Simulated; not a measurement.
# PbTiS3, a composed functional: a self-consistent calculation at fixed positions

Program: an electronic-structure code (development build), plane waves with its own PAW datasets. The cell is a known structure type with other elements put in, then strained and with its atoms displaced. It was generated, and needn't be a real material.

## Input

Lengths are in Å, energies in eV and positions fractional. Keys for the starting density, mixing and convergence are left out.

```yaml
crystal:
  lattice:
    - [4.641448, -0.01796, -0.00577]
    - [-0.018908, 4.89653, 0.058002]
    - [-0.005589, 0.053374, 4.516825]
  atoms:
    - { symbol: Pb, position: [0.995572, 0.997912, 0.000612] }
    - { symbol: Ti, position: [0.501972, 0.50395, 0.503992], spin: 1.0 }
    - { symbol: S, position: [0.505766, 0.500014, 0.007084] }
    - { symbol: S, position: [0.505741, 0.996692, 0.504887] }
    - { symbol: S, position: [0.003222, 0.502265, 0.496565] }
kpoints:
  mp_grid: { grid: [4, 4, 4], shift: [0, 0, 0] }
magnetization:
  spin_polarized: true
scf:
  occupations: { method: fermi_dirac }
hamiltonian:
  pseudopotentials: { kind: paw }
  xc:
    exchange: pbe
    correlation: pbe
    exx: [{ coeff: 0.249, omega: 0.643 }, { coeff: 0.057 }]
basis:
  ecutwfc: 420
```

## Result

- Free energy: -17119.9526 eV per cell, -3423.9905 eV per atom (its zero depends on the PAW datasets)
- Energy extrapolated to zero smearing: -17119.9398 eV per cell
- Valence electrons: 44
- k-points at the start of the run: 36
- Spin: collinear, with every site's spin moment under 0.01 μB

Electrons near each atom are the smooth valence density's integral over a sphere (radii in Å: Pb 1.40, Ti 1.40, S 1.32). The spheres may overlap, only waves up to 11 Å⁻¹ are summed, and the values aren't ionic charges.

| Atom | Electrons |
|---|---|
| Pb 1 | 11.67 |
| Ti 2 | 11.31 |
| S 3 | 5.51 |
| S 4 | 5.37 |
| S 5 | 5.45 |

Long-wave Fourier components of the smooth valence density, as its integral over the cell times exp(-iG·r), in electrons:

| h k l | d, Å | Re | Im |
|---|---|---|---|
| 0 1 0 | 4.895 | -3.47 | 0.54 |
| 1 0 0 | 4.641 | -3.41 | 0.62 |
| 0 0 1 | 4.516 | -3.36 | 0.04 |
| 1 -1 0 | 3.381 | 12.9 | 0.32 |
| 0 1 1 | 3.359 | 12.8 | -0.12 |
| 1 1 0 | 3.355 | 12.8 | 0.09 |
| 0 1 -1 | 3.281 | 12.6 | -0.28 |
| 1 0 -1 | 3.240 | 12.5 | 0.43 |
| 1 0 1 | 3.233 | 12.5 | -0.05 |
| 1 -1 -1 | 2.730 | 6.73 | -0.23 |
| 1 1 1 | 2.712 | 6.62 | 0.35 |
| 1 -1 1 | 2.683 | 6.42 | -0.19 |
| 1 1 -1 | 2.675 | 6.37 | 0.32 |
| 0 2 0 | 2.448 | 17.0 | -0.12 |

This state isn't known to be the ground state.
